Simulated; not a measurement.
# La4Co4Al2C2, RPBE: a self-consistent calculation at fixed positions

Program: an electronic-structure code (development build), plane waves with its own PAW datasets. The cell is strained, with displaced atoms. It was generated, and needn't be a real material.

## Input

Lengths are in Å, energies in eV and positions fractional. Keys for the starting density, mixing and convergence are left out.

```yaml
crystal:
  lattice:
    - [2.046146, 3.266046, 4.705163]
    - [4.170551, -6.237273, -0.234361]
    - [2.108675, 2.960467, -4.528359]
  atoms:
    - { symbol: La, position: [0.439751, 0.252829, 0.057002] }
    - { symbol: La, position: [0.930537, 0.752873, 0.562254] }
    - { symbol: La, position: [0.064316, 0.248857, 0.443484] }
    - { symbol: La, position: [0.555815, 0.748789, 0.93433] }
    - { symbol: Co, position: [0.650461, 0.354021, 0.645251] }
    - { symbol: Co, position: [0.151145, 0.859116, 0.141696] }
    - { symbol: Co, position: [0.853367, 0.144378, 0.847424] }
    - { symbol: Co, position: [0.360199, 0.655913, 0.36021] }
    - { symbol: Al, position: [0.497158, 0.998793, 0.502678] }
    - { symbol: Al, position: [0.001655, 0.504313, 0.995657] }
    - { symbol: C, position: [0.99752, 0.000421, 0.992695] }
    - { symbol: C, position: [0.49794, 0.494237, 0.50898] }
kpoints:
  mp_grid: { grid: [3, 3, 4], shift: [0.0, 0.0, 0.0] }
magnetization:
  spin_polarized: false
scf:
  occupations: { method: fermi_dirac }
  lower_state_search: "off"
hamiltonian:
  pseudopotentials: { kind: paw }
  xc: rpbe
basis:
  ecutwfc: 420
```

## Result

- Free energy: -47152.5252 eV per cell, -3929.3771 eV per atom (its zero depends on the PAW datasets)
- Energy extrapolated to zero smearing: -47152.3769 eV per cell
- Valence electrons: 126
- k-points at the start of the run: 19
- Spin: not polarised

Electrons near each atom are the smooth valence density's integral over a sphere (radii in Å: La 1.40, Co 1.39, Al 1.40, C 1.06). The spheres may overlap, only waves up to 11 Å⁻¹ are summed, and the values aren't ionic charges.

| Atom | Electrons |
|---|---|
| La 1 | 8.21 |
| La 2 | 8.23 |
| La 3 | 8.22 |
| La 4 | 8.23 |
| Co 5 | 17.14 |
| Co 6 | 17.04 |
| Co 7 | 17.09 |
| Co 8 | 16.94 |
| Al 9 | 2.29 |
| Al 10 | 2.23 |
| C 11 | 3.90 |
| C 12 | 3.86 |

Long-wave Fourier components of the smooth valence density, as its integral over the cell times exp(-iG·r), in electrons:

| h k l | d, Å | Re | Im |
|---|---|---|---|
| 0 1 0 | 6.925 | 1.34 | 0.32 |
| 1 0 0 | 5.599 | -0.92 | 0.35 |
| 0 0 1 | 5.464 | -0.80 | 2.08 |
| 1 -1 0 | 5.322 | -1.52 | 0.23 |
| 0 1 -1 | 5.006 | -1.93 | 0.55 |
| 1 0 -1 | 4.609 | 49.7 | -2.02 |
| 1 -1 -1 | 3.925 | 0.96 | -1.44 |
| 0 1 1 | 3.813 | 51.0 | -0.62 |
| 1 1 0 | 3.774 | 51.1 | -2.42 |
| 1 1 -1 | 3.755 | 1.40 | -0.18 |
| 1 -1 1 | 3.710 | -0.74 | -0.95 |
| 1 -2 0 | 3.526 | 1.03 | 0.80 |
| 0 2 0 | 3.463 | -27.5 | 1.04 |
| 1 0 1 | 3.457 | -26.8 | -0.16 |

This state isn't known to be the ground state.
